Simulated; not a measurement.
# FeAs, LDA: a self-consistent calculation at fixed positions

Program: an electronic-structure code (development build), plane waves with its own PAW datasets. The cell is a known structure type with other elements put in, at an estimated volume. It was generated, and needn't be a real material.

## Input

Lengths are in Å, energies in eV and positions fractional. Keys for the starting density, mixing and convergence are left out.

```yaml
crystal:
  lattice:
    - [0.0, 2.59937749, 2.59937749]
    - [2.59937749, 0.0, 2.59937749]
    - [2.59937749, 2.59937749, 0.0]
  atoms:
    - { symbol: Fe, position: [0.0, 0.0, 0.0], spin: 5.0 }
    - { symbol: As, position: [0.5, 0.5, 0.5] }
kpoints:
  mp_grid: { grid: [6, 6, 6], shift: [0.0, 0.0, 0.0] }
magnetization:
  spin_polarized: true
scf:
  occupations: { method: fermi_dirac, width: 0.0215 }
hamiltonian:
  pseudopotentials: { kind: paw }
  xc: lda
basis:
  ecutwfc: 420
```

## Result

- Free energy: -9192.7345 eV per cell, -4596.3672 eV per atom (its zero depends on the PAW datasets)
- Energy extrapolated to zero smearing: -9192.7320 eV per cell
- Valence electrons: 31
- k-points at the start of the run: 16
- Spin: collinear
- Total spin moment of the cell: about 2.6 μB

Electrons near each atom are the smooth valence density's integral over a sphere (radii in Å: Fe 1.40, As 1.40). The spheres may overlap, only waves up to 11 Å⁻¹ are summed, and the values aren't ionic charges. The spin moments are the program's own, from other spheres that don't overlap.

| Atom | Electrons | Spin moment, μB |
|---|---|---|
| Fe 1 | 15.38 | 2.59 |
| As 2 | 14.06 | -0.04 |

Long-wave Fourier components of the smooth valence density, as its integral over the cell times exp(-iG·r), in electrons:

| h k l | d, Å | Re | Im |
|---|---|---|---|
| 0 0 1 | 3.002 | 1.35 | 0.00 |
| 0 1 0 | 3.002 | 1.35 | 0.00 |
| 1 0 0 | 3.002 | 1.35 | 0.00 |
| 1 1 1 | 3.002 | 1.35 | 0.00 |
| 0 1 1 | 2.599 | 19.4 | 0.00 |
| 1 0 1 | 2.599 | 19.4 | 0.00 |
| 1 1 0 | 2.599 | 19.4 | 0.00 |
| 0 1 -1 | 1.838 | 14.2 | 0.00 |
| 1 0 -1 | 1.838 | 14.2 | 0.00 |
| 1 1 2 | 1.838 | 14.2 | 0.00 |
| 1 -1 0 | 1.838 | 14.2 | 0.00 |
| 1 2 1 | 1.838 | 14.2 | 0.00 |
| 2 1 1 | 1.838 | 14.2 | 0.00 |
| 0 1 2 | 1.567 | 0.97 | 0.00 |

This state isn't known to be the ground state.
